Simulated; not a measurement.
# Lu4Pb2Pd4, r2SCAN: a self-consistent calculation at fixed positions

Program: an electronic-structure code (development build), plane waves with its own PAW datasets. The cell is disordered. It was generated, and needn't be a real material.

## Input

Lengths are in Å, energies in eV and positions fractional. Keys for the starting density, mixing and convergence are left out.

```yaml
crystal:
  lattice:
    - [6.60678, -0.493493, 1.085589]
    - [0.517562, 5.350908, 0.953239]
    - [-0.281486, -0.41152, 6.232921]
  atoms:
    - { symbol: Lu, position: [0.976409, 0.485068, 0.319127] }
    - { symbol: Lu, position: [0.130491, 0.342908, 0.818923] }
    - { symbol: Lu, position: [0.597335, 0.82397, 0.434892] }
    - { symbol: Lu, position: [0.571707, 0.123877, 0.861665] }
    - { symbol: Pb, position: [0.29163, 0.820006, 0.156879] }
    - { symbol: Pb, position: [0.249603, 0.842505, 0.742609] }
    - { symbol: Pd, position: [0.931553, 0.025976, 0.579743] }
    - { symbol: Pd, position: [0.745715, 0.600961, 0.824756] }
    - { symbol: Pd, position: [0.520983, 0.363167, 0.255946] }
    - { symbol: Pd, position: [0.929012, 0.020881, 0.15619] }
kpoints:
  mp_grid: { grid: [3, 4, 3], shift: [0.0, 0.0, 0.0] }
magnetization:
  spin_polarized: false
scf:
  occupations: { method: fermi_dirac }
  lower_state_search: "off"
hamiltonian:
  pseudopotentials: { kind: paw }
  xc: r2scan
basis:
  ecutwfc: 500
```

## Result

- Free energy: -110760.9043 eV per cell, -11076.0904 eV per atom (its zero depends on the PAW datasets)
- Energy extrapolated to zero smearing: -110760.8189 eV per cell
- Valence electrons: 200
- k-points at the start of the run: 19
- Spin: not polarised

Electrons near each atom are the smooth valence density's integral over a sphere (radii in Å: Lu 1.40, Pb 1.40, Pd 1.40). The spheres may overlap, only waves up to 11 Å⁻¹ are summed, and the values aren't ionic charges.

| Atom | Electrons |
|---|---|
| Lu 1 | 22.84 |
| Lu 2 | 22.97 |
| Lu 3 | 22.99 |
| Lu 4 | 22.92 |
| Pb 5 | 12.43 |
| Pb 6 | 12.51 |
| Pd 7 | 17.44 |
| Pd 8 | 17.23 |
| Pd 9 | 17.17 |
| Pd 10 | 17.43 |

Long-wave Fourier components of the smooth valence density, as its integral over the cell times exp(-iG·r), in electrons:

| h k l | d, Å | Re | Im |
|---|---|---|---|
| 1 0 0 | 6.659 | 8.78 | 18.4 |
| 0 0 1 | 6.175 | 1.36 | 2.77 |
| 0 1 0 | 5.426 | 10.8 | -3.52 |
| 1 0 1 | 4.819 | 2.78 | -14.5 |
| 0 1 1 | 4.295 | 9.18 | -10.7 |
| 1 1 0 | 4.285 | -17.8 | -4.81 |
| 1 0 -1 | 4.284 | -11.8 | -11.4 |
| 1 -1 0 | 4.132 | -8.97 | 17.0 |
| 0 1 -1 | 3.888 | -14.0 | -32.4 |
| 1 1 1 | 3.807 | 8.78 | -6.78 |
| 1 -1 -1 | 3.439 | -7.32 | -22.1 |
| 1 -1 1 | 3.429 | -9.85 | -17.6 |
| 2 0 0 | 3.329 | 33.7 | -24.5 |
| 1 1 -1 | 3.290 | 4.40 | 27.8 |

This state isn't known to be the ground state.
